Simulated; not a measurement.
# V2I2O2H2, r2SCAN: a self-consistent calculation at fixed positions

Program: an electronic-structure code (development build), plane waves with its own PAW datasets. The cell is a known structure type with other elements put in, at an estimated volume. It was generated, and needn't be a real material.

## Input

Lengths are in Å, energies in eV and positions fractional. Keys for the starting density, mixing and convergence are left out.

```yaml
crystal:
  lattice:
    - [1.86353046, 3.22772761, 0.0]
    - [-1.86353046, 3.22772761, 0.0]
    - [0.0, 0.0, 10.45817584]
  atoms:
    - { symbol: V, position: [0.3333, 0.3334, 0.0] }
    - { symbol: V, position: [0.6666, 0.6667, 0.5] }
    - { symbol: I, position: [0.3333, 0.3334, 0.337] }
    - { symbol: I, position: [0.6666, 0.6667, 0.837] }
    - { symbol: O, position: [0.0, 0.0, 0.1] }
    - { symbol: O, position: [0.0, 0.0, 0.6] }
    - { symbol: H, position: [0.0, 0.0, 0.0] }
    - { symbol: H, position: [0.0, 0.0, 0.5] }
kpoints:
  mp_grid: { grid: [6, 6, 2], shift: [0.0, 0.0, 0.5] }
magnetization:
  spin_polarized: true
scf:
  occupations: { method: fermi_dirac, width: 0.0176 }
hamiltonian:
  pseudopotentials: { kind: paw }
  xc: r2scan
basis:
  ecutwfc: 500
```

## Result

- Free energy: -22060.1374 eV per cell, -2757.5172 eV per atom (its zero depends on the PAW datasets)
- Energy extrapolated to zero smearing: -22060.1374 eV per cell
- Valence electrons: 74
- k-points at the start of the run: 21
- Spin: collinear
- Total spin moment of the cell: about 6.0 μB

Electrons near each atom are the smooth valence density's integral over a sphere (radii in Å: V 1.40, I 1.40, O 0.95, H 0.66). The spheres may overlap, only waves up to 11 Å⁻¹ are summed, and the values aren't ionic charges. The spin moments are the program's own, from other spheres that don't overlap.

| Atom | Electrons | Spin moment, μB |
|---|---|---|
| V 1 | 11.91 | 2.25 |
| V 2 | 11.91 | 2.25 |
| I 3 | 15.23 | -0.02 |
| I 4 | 15.23 | -0.02 |
| O 5 | 5.72 | 0.02 |
| O 6 | 5.72 | 0.02 |
| H 7 | 0.94 | 0.00 |
| H 8 | 0.94 | 0.00 |

Long-wave Fourier components of the smooth valence density, as its integral over the cell times exp(-iG·r), in electrons:

| h k l | d, Å | Re | Im |
|---|---|---|---|
| 0 0 2 | 5.229 | 13.9 | 14.4 |
| 0 1 0 | 3.228 | -9.01 | 0.01 |
| 1 0 0 | 3.228 | -9.01 | -0.01 |
| 1 1 0 | 3.228 | -9.00 | 0.00 |
| 0 1 1 | 3.084 | -15.2 | -5.38 |
| 0 1 -1 | 3.084 | 15.2 | -5.39 |
| 1 0 1 | 3.084 | -15.2 | -5.39 |
| 1 0 -1 | 3.084 | 15.2 | -5.38 |
| 1 1 1 | 3.084 | 15.2 | 5.39 |
| 1 1 -1 | 3.084 | -15.2 | 5.39 |
| 0 1 2 | 2.747 | 0.04 | -16.4 |
| 0 1 -2 | 2.747 | 0.05 | 16.4 |
| 1 0 2 | 2.747 | 0.05 | -16.4 |
| 1 0 -2 | 2.747 | 0.04 | 16.4 |

This state isn't known to be the ground state.
